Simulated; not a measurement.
# O8Pb4Ga4, r2SCAN: a self-consistent calculation at fixed positions

Program: an electronic-structure code (development build), plane waves with its own PAW datasets. The cell is a known structure type with other elements put in, then strained and with its atoms displaced. It was generated, and needn't be a real material.

## Input

Lengths are in Å, energies in eV and positions fractional. Keys for the starting density, mixing and convergence are left out.

```yaml
crystal:
  lattice:
    - [6.848719, 0.015958, 0.081086]
    - [0.016693, 7.280199, 0.010558]
    - [0.061138, 0.00761, 5.170311]
  atoms:
    - { symbol: O, position: [0.283273, 0.055477, 0.249994] }
    - { symbol: O, position: [0.715347, 0.944613, 0.757683] }
    - { symbol: O, position: [0.279903, 0.447843, 0.764678] }
    - { symbol: O, position: [0.695578, 0.559985, 0.248761] }
    - { symbol: Pb, position: [0.361107, 0.403437, 0.262487] }
    - { symbol: Pb, position: [0.64351, 0.606894, 0.73642] }
    - { symbol: Pb, position: [0.35241, 0.092228, 0.759912] }
    - { symbol: Pb, position: [0.634622, 0.906158, 0.244285] }
    - { symbol: O, position: [0.255547, 0.76175, 0.995298] }
    - { symbol: O, position: [0.728975, 0.260178, 0.485686] }
    - { symbol: O, position: [0.738169, 0.248868, 0.993095] }
    - { symbol: O, position: [0.251789, 0.738792, 0.503882] }
    - { symbol: Ga, position: [0.146203, 0.864311, 0.226531] }
    - { symbol: Ga, position: [0.8585, 0.138652, 0.764714] }
    - { symbol: Ga, position: [0.139986, 0.630231, 0.777578] }
    - { symbol: Ga, position: [0.867691, 0.381859, 0.239232] }
kpoints:
  mp_grid: { grid: [3, 3, 4], shift: [0.0, 0.0, 0.0] }
magnetization:
  spin_polarized: false
scf:
  occupations: { method: fermi_dirac }
  lower_state_search: "off"
hamiltonian:
  pseudopotentials: { kind: paw }
  xc: r2scan
basis:
  ecutwfc: 500
```

## Result

- Free energy: -67385.5876 eV per cell, -4211.5992 eV per atom (its zero depends on the PAW datasets)
- Energy extrapolated to zero smearing: -67385.5075 eV per cell
- Valence electrons: 156
- k-points at the start of the run: 19
- Spin: not polarised

Electrons near each atom are the smooth valence density's integral over a sphere (radii in Å: O 0.95, Pb 1.40, Ga 1.40). The spheres may overlap, only waves up to 11 Å⁻¹ are summed, and the values aren't ionic charges.

| Atom | Electrons |
|---|---|
| O 1 | 5.75 |
| O 2 | 5.72 |
| O 3 | 5.79 |
| O 4 | 5.72 |
| Pb 5 | 11.77 |
| Pb 6 | 11.79 |
| Pb 7 | 11.79 |
| Pb 8 | 11.79 |
| O 9 | 6.04 |
| O 10 | 5.73 |
| O 11 | 5.88 |
| O 12 | 5.77 |
| Ga 13 | 14.29 |
| Ga 14 | 13.81 |
| Ga 15 | 14.22 |
| Ga 16 | 13.31 |

Long-wave Fourier components of the smooth valence density, as its integral over the cell times exp(-iG·r), in electrons:

| h k l | d, Å | Re | Im |
|---|---|---|---|
| 0 1 0 | 7.280 | -0.97 | 1.42 |
| 1 0 0 | 6.847 | -7.03 | -1.27 |
| 0 0 1 | 5.169 | 5.41 | -0.06 |
| 1 1 0 | 4.999 | 19.1 | -1.13 |
| 1 -1 0 | 4.976 | -21.7 | -0.50 |
| 0 1 1 | 4.221 | 2.62 | 1.90 |
| 0 1 -1 | 4.209 | 2.96 | -0.02 |
| 1 0 1 | 4.173 | 3.32 | -0.30 |
| 1 0 -1 | 4.079 | 3.86 | -3.13 |
| 0 2 0 | 3.640 | 4.63 | 0.01 |
| 1 1 1 | 3.629 | -14.5 | 0.99 |
| 1 -1 1 | 3.613 | -21.0 | -0.07 |
| 1 1 -1 | 3.559 | 17.4 | 0.47 |
| 1 -1 -1 | 3.558 | 12.9 | -0.10 |

This state isn't known to be the ground state.
